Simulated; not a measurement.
# O6WSm2Pd, PBE +U: a self-consistent calculation at fixed positions

Program: an electronic-structure code (development build), plane waves with its own PAW datasets. The cell is a known structure type with other elements put in, at an estimated volume. It was generated, and needn't be a real material.

## Input

Lengths are in Å, energies in eV and positions fractional. Keys for the starting density, mixing and convergence are left out.

```yaml
crystal:
  lattice:
    - [0.0, 3.910815, 3.910815]
    - [3.910815, 0.0, 3.910815]
    - [3.910815, 3.910815, 0.0]
  atoms:
    - { symbol: O, position: [0.77, 0.23, 0.23] }
    - { symbol: O, position: [0.23, 0.77, 0.23] }
    - { symbol: O, position: [0.23, 0.77, 0.77] }
    - { symbol: O, position: [0.77, 0.23, 0.77] }
    - { symbol: O, position: [0.23, 0.23, 0.77] }
    - { symbol: O, position: [0.77, 0.77, 0.23] }
    - { symbol: W, position: [0.0, 0.0, 0.0], spin: 1.0 }
    - { symbol: Sm, position: [0.25, 0.25, 0.25], spin: 5.0 }
    - { symbol: Sm, position: [0.75, 0.75, 0.75], spin: 5.0 }
    - { symbol: Pd, position: [0.5, 0.5, 0.5], spin: 1.0 }
kpoints:
  mp_grid: { grid: [4, 4, 4], shift: [0.0, 0.0, 0.0] }
magnetization:
  spin_polarized: true
scf:
  occupations: { method: methfessel_paxton, width: 0.0159 }
hamiltonian:
  pseudopotentials: { kind: paw }
  xc: pbe
  hubbard:
    sites: [{ species: Sm, l: f, u_eff: 4.16 }]
    projectors: all-electron-ortho-atomic
basis:
  ecutwfc: 420
```

## Result

- Free energy: -37253.9090 eV per cell, -3725.3909 eV per atom (its zero depends on the PAW datasets)
- Energy extrapolated to zero smearing: -37253.9090 eV per cell
- Valence electrons: 100
- k-points at the start of the run: 36 (the crystal's symmetry wasn't imposed)
- Spin: collinear
- Total spin moment of the cell: about 10.7 μB

Electrons near each atom are the smooth valence density's integral over a sphere (radii in Å: O 0.95, W 1.40, Sm 1.40, Pd 1.40). The spheres may overlap, only waves up to 11 Å⁻¹ are summed, and the values aren't ionic charges. The spin moments are the program's own, from other spheres that don't overlap.

| Atom | Electrons | Spin moment, μB |
|---|---|---|
| O 1 | 5.87 | -0.07 |
| O 2 | 5.86 | -0.08 |
| O 3 | 5.87 | -0.07 |
| O 4 | 5.86 | -0.08 |
| O 5 | 5.87 | -0.07 |
| O 6 | 5.87 | -0.07 |
| W 7 | 15.17 | -0.02 |
| Sm 8 | 13.81 | 5.81 |
| Sm 9 | 13.81 | 5.81 |
| Pd 10 | 17.55 | -0.83 |

Long-wave Fourier components of the smooth valence density, as its integral over the cell times exp(-iG·r), in electrons:

| h k l | d, Å | Re | Im |
|---|---|---|---|
| 0 0 1 | 4.516 | -0.52 | 0.00 |
| 0 1 0 | 4.516 | -0.52 | 0.00 |
| 1 0 0 | 4.516 | -0.52 | 0.00 |
| 1 1 1 | 4.516 | -0.52 | 0.00 |
| 0 1 1 | 3.911 | 11.6 | 0.00 |
| 1 0 1 | 3.911 | 11.6 | 0.00 |
| 1 1 0 | 3.911 | 11.6 | 0.00 |
| 0 1 -1 | 2.765 | 25.8 | 0.00 |
| 1 0 -1 | 2.765 | 25.8 | 0.00 |
| 1 1 2 | 2.765 | 25.8 | 0.00 |
| 1 2 1 | 2.765 | 25.8 | 0.00 |
| 1 -1 0 | 2.765 | 25.8 | 0.00 |
| 2 1 1 | 2.765 | 25.8 | 0.00 |
| 0 1 2 | 2.358 | -4.90 | 0.00 |

This state isn't known to be the ground state. An open f shell has many self-consistent states, and a run often ends in a higher one.
